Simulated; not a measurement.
# Ge4La4, PBE: a self-consistent calculation at fixed positions

Program: an electronic-structure code (development build), plane waves with its own PAW datasets. The cell is strained, with displaced atoms. It was generated, and needn't be a real material.

## Input

Lengths are in Å, energies in eV and positions fractional. Keys for the starting density, mixing and convergence are left out.

```yaml
crystal:
  lattice:
    - [4.826898, -0.014043, -0.126288]
    - [2.43465, -7.015002, -0.278135]
    - [0.186842, -0.210681, -6.740572]
  atoms:
    - { symbol: Ge, position: [0.394577, 0.182913, 0.435027] }
    - { symbol: Ge, position: [0.626708, 0.785064, 0.981233] }
    - { symbol: Ge, position: [0.60379, 0.804924, 0.508982] }
    - { symbol: Ge, position: [0.334085, 0.193203, 0.985709] }
    - { symbol: La, position: [0.998183, 0.885527, 0.222779] }
    - { symbol: La, position: [0.93348, 0.131089, 0.766397] }
    - { symbol: La, position: [0.258935, 0.553616, 0.738969] }
    - { symbol: La, position: [0.78494, 0.461364, 0.279051] }
kpoints:
  mp_grid: { grid: [4, 3, 3], shift: [0.0, 0.5, 0.5] }
magnetization:
  spin_polarized: false
scf:
  occupations: { method: fermi_dirac }
  lower_state_search: "off"
hamiltonian:
  pseudopotentials: { kind: paw }
  xc: pbe
basis:
  ecutwfc: 420
```

## Result

- Free energy: -42184.6359 eV per cell, -5273.0795 eV per atom (its zero depends on the PAW datasets)
- Energy extrapolated to zero smearing: -42184.5403 eV per cell
- Valence electrons: 100
- k-points at the start of the run: 19
- Spin: not polarised

Electrons near each atom are the smooth valence density's integral over a sphere (radii in Å: Ge 1.40, La 1.40). The spheres may overlap, only waves up to 11 Å⁻¹ are summed, and the values aren't ionic charges.

| Atom | Electrons |
|---|---|
| Ge 1 | 12.84 |
| Ge 2 | 12.90 |
| Ge 3 | 12.95 |
| Ge 4 | 12.97 |
| La 5 | 8.30 |
| La 6 | 8.31 |
| La 7 | 8.18 |
| La 8 | 8.22 |

Long-wave Fourier components of the smooth valence density, as its integral over the cell times exp(-iG·r), in electrons:

| h k l | d, Å | Re | Im |
|---|---|---|---|
| 0 1 0 | 6.998 | 12.7 | 1.02 |
| 0 0 1 | 6.724 | 1.15 | -1.53 |
| 0 1 1 | 5.005 | 2.04 | -1.82 |
| 0 1 -1 | 4.706 | 0.90 | 0.98 |
| 1 1 0 | 4.563 | -27.7 | -3.72 |
| 1 0 0 | 4.554 | -18.6 | 0.87 |
| 1 1 1 | 3.907 | -2.84 | 2.84 |
| 1 0 1 | 3.825 | 10.6 | -2.92 |
| 1 0 -1 | 3.718 | -0.82 | -2.07 |
| 1 1 -1 | 3.657 | 0.86 | -5.67 |
| 0 2 0 | 3.499 | -24.2 | -4.43 |
| 0 0 2 | 3.362 | 19.3 | 11.1 |
| 1 2 0 | 3.358 | 2.32 | 1.98 |
| 1 -1 0 | 3.347 | 19.6 | 2.24 |

This state isn't known to be the ground state.
